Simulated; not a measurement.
# Sn2Y2Au2, PBE: a self-consistent calculation at fixed positions

Program: an electronic-structure code (development build), plane waves with its own PAW datasets. The cell matches entry 1510305 of the Crystallography Open Database, at 1.048 times its volume per atom.

## Input

Lengths are in Å, energies in eV and positions fractional. Keys for the starting density, mixing and convergence are left out.

```yaml
crystal:
  lattice:
    - [2.354151, 4.077508, 0.0]
    - [-2.354151, 4.077508, 0.0]
    - [0.0, 0.0, 7.488388]
  atoms:
    - { symbol: Sn, position: [0.6667, 0.6666, 0.47249] }
    - { symbol: Sn, position: [0.3334, 0.3333, 0.97249] }
    - { symbol: "Y", position: [0.0, 0.0, 0.2498] }
    - { symbol: "Y", position: [0.0, 0.0, 0.7498] }
    - { symbol: Au, position: [0.6667, 0.6666, 0.07] }
    - { symbol: Au, position: [0.3334, 0.3333, 0.57] }
kpoints:
  mp_grid: { grid: [5, 5, 3], shift: [0.0, 0.0, 0.5] }
magnetization:
  spin_polarized: false
scf:
  occupations: { method: fermi_dirac, width: 0.1028 }
  lower_state_search: "off"
hamiltonian:
  pseudopotentials: { kind: paw }
  xc: pbe
basis:
  ecutwfc: 420
```

## Result

- Free energy: -46049.4940 eV per cell, -7674.9157 eV per atom (its zero depends on the PAW datasets)
- Energy extrapolated to zero smearing: -46049.4773 eV per cell
- Valence electrons: 88
- k-points at the start of the run: 24
- Spin: not polarised

Electrons near each atom are the smooth valence density's integral over a sphere (radii in Å: Sn 1.40, Y 1.40, Au 1.40). The spheres may overlap, only waves up to 11 Å⁻¹ are summed, and the values aren't ionic charges.

| Atom | Electrons |
|---|---|
| Sn 1 | 12.36 |
| Sn 2 | 12.36 |
| Y 3 | 8.84 |
| Y 4 | 8.84 |
| Au 5 | 17.92 |
| Au 6 | 17.92 |

Long-wave Fourier components of the smooth valence density, as its integral over the cell times exp(-iG·r), in electrons:

| h k l | d, Å | Re | Im |
|---|---|---|---|
| 0 1 0 | 4.077 | -10.7 | -0.01 |
| 1 0 0 | 4.077 | -10.7 | 0.01 |
| 1 1 0 | 4.077 | -10.7 | 0.00 |
| 0 0 2 | 3.744 | 22.7 | -14.8 |
| 0 1 1 | 3.581 | 12.7 | 5.06 |
| 0 1 -1 | 3.581 | -12.7 | 5.05 |
| 1 0 1 | 3.581 | 12.7 | 5.05 |
| 1 0 -1 | 3.581 | -12.7 | 5.06 |
| 1 1 1 | 3.581 | -12.7 | -5.06 |
| 1 1 -1 | 3.581 | 12.7 | -5.06 |
| 0 1 2 | 2.758 | -23.3 | 5.67 |
| 0 1 -2 | 2.758 | -23.3 | -5.68 |
| 1 0 2 | 2.758 | -23.3 | 5.68 |
| 1 0 -2 | 2.758 | -23.3 | -5.67 |

This state isn't known to be the ground state.
